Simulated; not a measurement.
# Re2Y4Ni4, PBE0: a self-consistent calculation at fixed positions

Program: an electronic-structure code (development build), plane waves with its own PAW datasets. The cell is a known structure type with other elements put in, at an estimated volume. It was generated, and needn't be a real material.

## Input

Lengths are in Å, energies in eV and positions fractional. Keys for the starting density, mixing and convergence are left out.

```yaml
crystal:
  lattice:
    - [7.139234, 0.0, 0.0]
    - [0.0, 7.139234, 0.0]
    - [0.0, 0.0, 3.597094]
  atoms:
    - { symbol: Re, position: [0.0, 0.0, 0.0] }
    - { symbol: Re, position: [0.5, 0.5, 0.0] }
    - { symbol: "Y", position: [0.17621, 0.67621, 0.5] }
    - { symbol: "Y", position: [0.32379, 0.17621, 0.5] }
    - { symbol: "Y", position: [0.82379, 0.32379, 0.5] }
    - { symbol: "Y", position: [0.67621, 0.82379, 0.5] }
    - { symbol: Ni, position: [0.3815, 0.8815, 0.0] }
    - { symbol: Ni, position: [0.1185, 0.3815, 0.0] }
    - { symbol: Ni, position: [0.6185, 0.1185, 0.0] }
    - { symbol: Ni, position: [0.8815, 0.6185, 0.0] }
kpoints:
  mp_grid: { grid: [2, 2, 3], shift: [0, 0, 0] }
magnetization:
  spin_polarized: false
scf:
  occupations: { method: fermi_dirac }
hamiltonian:
  pseudopotentials: { kind: paw }
  xc: pbe0
basis:
  ecutwfc: 420
```

## Result

The hybrid ran on the mesh above. Its free energy and density were then corrected to a 3×3×5 mesh, by adding the change that a PBE run showed between the two meshes.

- Free energy: -60486.0722 eV per cell, -6048.6072 eV per atom (its zero depends on the PAW datasets)
- Valence electrons: 146
- k-points at the start of the run: 6
- Spin: not polarised

Electrons near each atom are the smooth valence density's integral over a sphere (radii in Å: Re 1.40, Y 1.40, Ni 1.38). The spheres may overlap, only waves up to 11 Å⁻¹ are summed, and the values aren't ionic charges.

| Atom | Electrons |
|---|---|
| Re 1 | 13.30 |
| Re 2 | 13.30 |
| Y 3 | 8.96 |
| Y 4 | 8.96 |
| Y 5 | 8.96 |
| Y 6 | 8.96 |
| Ni 7 | 17.82 |
| Ni 8 | 17.82 |
| Ni 9 | 17.82 |
| Ni 10 | 17.82 |

Long-wave Fourier components of the smooth valence density, as its integral over the cell times exp(-iG·r), in electrons:

| h k l | d, Å | Re | Im |
|---|---|---|---|
| 1 1 0 | 5.048 | -17.5 | 0.00 |
| 1 -1 0 | 5.048 | -17.5 | 0.00 |
| 0 0 1 | 3.597 | 53.5 | 0.00 |
| 0 2 0 | 3.570 | 9.09 | 0.00 |
| 2 0 0 | 3.570 | 9.09 | 0.00 |
| 1 2 0 | 3.193 | 21.9 | 0.00 |
| 1 -2 0 | 3.193 | -21.9 | 0.00 |
| 2 1 0 | 3.193 | -21.9 | 0.00 |
| 2 -1 0 | 3.193 | 21.9 | 0.00 |
| 1 1 1 | 2.929 | -9.43 | 0.00 |
| 1 1 -1 | 2.929 | -9.43 | 0.00 |
| 1 -1 1 | 2.929 | -9.43 | 0.00 |
| 1 -1 -1 | 2.929 | -9.43 | 0.00 |
| 0 2 1 | 2.534 | 27.3 | 0.00 |

This state isn't known to be the ground state.
